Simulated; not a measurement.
# ZnBr2Pd5ISe, PBE: a self-consistent calculation at fixed positions

Program: an electronic-structure code (development build), plane waves with its own PAW datasets. The cell is a stack of two films. It was generated, and needn't be a real material.

## Input

Lengths are in Å, energies in eV and positions fractional. Keys for the starting density, mixing and convergence are left out.

```yaml
crystal:
  lattice:
    - [3.928281, -0.049522, -0.072838]
    - [-1.011118, 6.677931, -0.217864]
    - [-0.158573, -0.304013, 8.98342]
  atoms:
    - { symbol: Zn, position: [0.646262, 0.787099, 0.166679] }
    - { symbol: Br, position: [0.997833, 0.49225, 0.268498] }
    - { symbol: Br, position: [0.209229, 0.064747, 0.101613] }
    - { symbol: Pd, position: [0.520471, 0.410702, 0.544314] }
    - { symbol: Pd, position: [0.971126, 0.411617, 0.850912] }
    - { symbol: Pd, position: [0.578618, 0.935378, 0.535974] }
    - { symbol: Pd, position: [0.92232, 0.981644, 0.800535] }
    - { symbol: Pd, position: [0.554275, 0.653961, 0.800989] }
    - { symbol: I, position: [0.011891, 0.678362, 0.499315] }
    - { symbol: Se, position: [0.511909, 0.144704, 0.815709] }
kpoints:
  mp_grid: { grid: [5, 3, 2], shift: [0.0, 0.0, 0.5] }
magnetization:
  spin_polarized: false
scf:
  occupations: { method: fermi_dirac }
  lower_state_search: "off"
hamiltonian:
  pseudopotentials: { kind: paw }
  xc: pbe
basis:
  ecutwfc: 420
```

## Result

- Free energy: -56726.1134 eV per cell, -5672.6113 eV per atom (its zero depends on the PAW datasets)
- Energy extrapolated to zero smearing: -56726.0083 eV per cell
- Valence electrons: 149
- k-points at the start of the run: 15
- Spin: not polarised

Electrons near each atom are the smooth valence density's integral over a sphere (radii in Å: Zn 1.40, Br 1.40, Pd 1.40, I 1.40, Se 1.40). The spheres may overlap, only waves up to 11 Å⁻¹ are summed, and the values aren't ionic charges.

| Atom | Electrons |
|---|---|
| Zn 1 | 10.80 |
| Br 2 | 6.19 |
| Br 3 | 6.00 |
| Pd 4 | 17.20 |
| Pd 5 | 17.25 |
| Pd 6 | 17.23 |
| Pd 7 | 17.73 |
| Pd 8 | 17.25 |
| I 9 | 15.27 |
| Se 10 | 15.57 |

Long-wave Fourier components of the smooth valence density, as its integral over the cell times exp(-iG·r), in electrons:

| h k l | d, Å | Re | Im |
|---|---|---|---|
| 0 0 1 | 8.962 | -11.9 | 48.6 |
| 0 1 0 | 6.653 | -1.21 | 14.4 |
| 0 1 -1 | 5.529 | -2.80 | -15.2 |
| 0 1 1 | 5.172 | 18.9 | -8.55 |
| 0 0 2 | 4.481 | -6.32 | 14.9 |
| 1 0 0 | 3.873 | -14.1 | 25.5 |
| 0 1 -2 | 3.843 | -17.4 | 11.0 |
| 1 0 -1 | 3.618 | 23.2 | 5.91 |
| 1 -1 0 | 3.615 | 3.29 | 4.77 |
| 0 1 2 | 3.602 | 4.79 | -4.35 |
| 1 0 1 | 3.497 | 2.03 | -7.73 |
| 1 -1 -1 | 3.359 | 8.37 | 9.34 |
| 1 -1 1 | 3.346 | 2.49 | 14.2 |
| 0 2 0 | 3.326 | 15.6 | 4.98 |

This state isn't known to be the ground state.
